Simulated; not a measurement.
# Ba2F2Zn2Si2, PBEsol: a self-consistent calculation at fixed positions

Program: an electronic-structure code (development build), plane waves with its own PAW datasets. The cell is a known structure type with other elements put in, at an estimated volume, with no exact symmetry. It was generated, and needn't be a real material.

## Input

Lengths are in Å, energies in eV and positions fractional. Keys for the starting density, mixing and convergence are left out.

```yaml
crystal:
  lattice:
    - [4.08476353, 0.01646526, -0.05149564]
    - [0.01646526, 4.08231589, -0.00502505]
    - [-0.11346013, -0.01107114, 9.25043657]
  atoms:
    - { symbol: Ba, position: [0.746986, 0.72009, 0.348428] }
    - { symbol: Ba, position: [0.291585, 0.252333, 0.634594] }
    - { symbol: F, position: [0.175802, 0.746146, 0.527032] }
    - { symbol: F, position: [0.752031, 0.257447, 0.507397] }
    - { symbol: Zn, position: [0.283338, 0.710171, 0.991739] }
    - { symbol: Zn, position: [0.706544, 0.244057, 0.020269] }
    - { symbol: Si, position: [0.259449, 0.264852, 0.181433] }
    - { symbol: Si, position: [0.722565, 0.724149, 0.835731] }
kpoints:
  mp_grid: { grid: [5, 5, 2], shift: [0.5, 0.0, 0.0] }
magnetization:
  spin_polarized: false
scf:
  occupations: { method: fermi_dirac }
  lower_state_search: "off"
hamiltonian:
  pseudopotentials: { kind: paw }
  xc: pbesol
basis:
  ecutwfc: 420
```

## Result

- Free energy: -21135.8105 eV per cell, -2641.9763 eV per atom (its zero depends on the PAW datasets)
- Energy extrapolated to zero smearing: -21135.7546 eV per cell
- Valence electrons: 66
- k-points at the start of the run: 26
- Spin: not polarised

Electrons near each atom are the smooth valence density's integral over a sphere (radii in Å: Ba 1.40, F 0.96, Zn 1.40, Si 1.40). The spheres may overlap, only waves up to 11 Å⁻¹ are summed, and the values aren't ionic charges.

| Atom | Electrons |
|---|---|
| Ba 1 | 7.48 |
| Ba 2 | 7.60 |
| F 3 | 6.78 |
| F 4 | 6.78 |
| Zn 5 | 11.38 |
| Zn 6 | 11.37 |
| Si 7 | 3.23 |
| Si 8 | 3.19 |

Long-wave Fourier components of the smooth valence density, as its integral over the cell times exp(-iG·r), in electrons:

| h k l | d, Å | Re | Im |
|---|---|---|---|
| 0 0 1 | 9.248 | 1.70 | -0.14 |
| 0 0 2 | 4.624 | 26.7 | -4.26 |
| 1 0 0 | 4.084 | -3.77 | 0.61 |
| 0 1 0 | 4.082 | -4.10 | -0.47 |
| 1 0 -1 | 3.771 | -13.2 | -0.05 |
| 0 1 -1 | 3.738 | -3.17 | 0.10 |
| 0 1 1 | 3.731 | 0.76 | 0.88 |
| 1 0 1 | 3.702 | -0.01 | -0.77 |
| 1 0 -2 | 3.099 | 5.73 | -0.34 |
| 0 0 3 | 3.083 | 10.2 | 3.07 |
| 0 1 -2 | 3.064 | 8.55 | 0.04 |
| 0 1 2 | 3.057 | -12.1 | -1.70 |
| 1 0 2 | 3.024 | -7.87 | 0.25 |
| 1 1 0 | 2.899 | 18.1 | 5.14 |

This state isn't known to be the ground state.
